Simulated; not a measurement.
# PbTa, r2SCAN: a self-consistent calculation at fixed positions

Program: an electronic-structure code (development build), plane waves with its own PAW datasets. The system is an isolated atom, molecule or cluster in a periodic box.

## Input

Lengths are in Å, energies in eV and positions fractional. Keys for the starting density, mixing and convergence are left out.

```yaml
crystal:
  lattice:
    - [12.461924, 0.0, 0.0]
    - [0.0, 12.567568, 0.0]
    - [0.0, 0.0, 9.463077]
  atoms:
    - { symbol: Pb, position: [0.113517, 0.808894, 0.047558] }
    - { symbol: Ta, position: [0.797973, 0.732574, 0.947482] }
kpoints:
  mp_grid: { grid: [1, 1, 1], shift: [0.0, 0.0, 0.0] }
magnetization:
  spin_polarized: false
scf:
  occupations: { method: fermi_dirac }
  lower_state_search: "off"
hamiltonian:
  pseudopotentials: { kind: paw }
  xc: r2scan
basis:
  ecutwfc: 500
```

## Result

- Free energy: -21852.8055 eV per cell, -10926.4027 eV per atom (its zero depends on the PAW datasets)
- Energy extrapolated to zero smearing: -21852.5912 eV per cell
- Valence electrons: 27
- k-points at the start of the run: 1
- Spin: not polarised

Electrons near each atom are the smooth valence density's integral over a sphere (radii in Å: Pb 1.40, Ta 1.40). The spheres may overlap, only waves up to 11 Å⁻¹ are summed, and the values aren't ionic charges.

| Atom | Electrons |
|---|---|
| Pb 1 | 11.82 |
| Ta 2 | 10.67 |

Long-wave Fourier components of the smooth valence density, as its integral over the cell times exp(-iG·r), in electrons:

| h k l | d, Å | Re | Im |
|---|---|---|---|
| 0 1 0 | 12.568 | 3.48 | 24.7 |
| 1 0 0 | 12.462 | 13.9 | 3.12 |
| 0 0 1 | 9.463 | 23.6 | 0.04 |
| 1 1 0 | 8.849 | -0.31 | 8.37 |
| 1 -1 0 | 8.849 | 6.49 | -16.8 |
| 0 1 1 | 7.560 | 2.88 | 20.0 |
| 0 1 -1 | 7.560 | 3.35 | 23.4 |
| 1 0 1 | 7.537 | 6.37 | 0.90 |
| 1 0 -1 | 7.537 | 18.1 | 4.16 |
| 1 1 1 | 6.463 | 0.88 | 0.89 |
| 1 1 -1 | 6.463 | -0.98 | 13.9 |
| 1 -1 1 | 6.463 | 3.70 | -10.5 |
| 1 -1 -1 | 6.463 | 7.42 | -19.2 |
| 0 2 0 | 6.284 | -19.1 | 5.62 |

This state isn't known to be the ground state.
